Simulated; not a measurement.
# LiCd, r2SCAN with spin-orbit coupling: a self-consistent calculation at fixed positions

Program: an electronic-structure code (development build), plane waves with its own PAW datasets. The cell is a known structure type with other elements put in, then strained and with its atoms displaced. It was generated, and needn't be a real material.

## Input

Lengths are in Å, energies in eV and positions fractional. Keys for the starting density, mixing and convergence are left out.

```yaml
crystal:
  lattice:
    - [3.384909, 0.032445, 0.047636]
    - [0.032445, 3.336768, 0.040343]
    - [0.047636, 0.040343, 3.186023]
  atoms:
    - { symbol: Li, position: [0.003333, 0.972211, 0.986585] }
    - { symbol: Cd, position: [0.51718, 0.5087, 0.536079] }
kpoints:
  mp_grid: { grid: [5, 5, 6], shift: [0.5, 0.5, 0.0] }
magnetization:
  noncollinear: true
  spin_orbit: true
scf:
  occupations: { method: gaussian, width: 0.0308 }
hamiltonian:
  pseudopotentials: { kind: paw_fr }
  xc: r2scan
basis:
  ecutwfc: 500
```

## Result

- Free energy: -8465.6090 eV per cell, -4232.8045 eV per atom (its zero depends on the PAW datasets)
- Energy extrapolated to zero smearing: -8465.6088 eV per cell
- Valence electrons: 23
- k-points at the start of the run: 76
- Spin: spinor wavefunctions, with every site's spin moment under 0.01 μB

Electrons near each atom are the smooth valence density's integral over a sphere (radii in Å: Li 1.40, Cd 1.40). The spheres may overlap, only waves up to 11 Å⁻¹ are summed, and the values aren't ionic charges.

| Atom | Electrons |
|---|---|
| Li 1 | 2.76 |
| Cd 2 | 18.76 |

Long-wave Fourier components of the smooth valence density, as its integral over the cell times exp(-iG·r), in electrons:

| h k l | d, Å | Re | Im |
|---|---|---|---|
| 1 0 0 | 3.383 | -12.4 | 1.52 |
| 0 1 0 | 3.336 | -12.4 | 1.13 |
| 0 0 1 | 3.184 | -11.7 | 3.32 |
| 1 1 0 | 2.398 | 12.6 | -1.57 |
| 1 -1 0 | 2.353 | 12.6 | -0.90 |
| 1 0 1 | 2.353 | 12.0 | -3.52 |
| 0 1 1 | 2.332 | 12.0 | -2.62 |
| 1 0 -1 | 2.286 | 12.2 | 1.10 |
| 0 1 -1 | 2.276 | 12.1 | 1.97 |
| 1 1 1 | 1.951 | -6.84 | 3.74 |
| 1 -1 1 | 1.895 | -6.83 | 2.22 |
| 1 -1 -1 | 1.890 | -7.05 | -1.88 |
| 1 1 -1 | 1.882 | -7.06 | -0.45 |
| 2 0 0 | 1.692 | 8.49 | -1.62 |

This state isn't known to be the ground state.
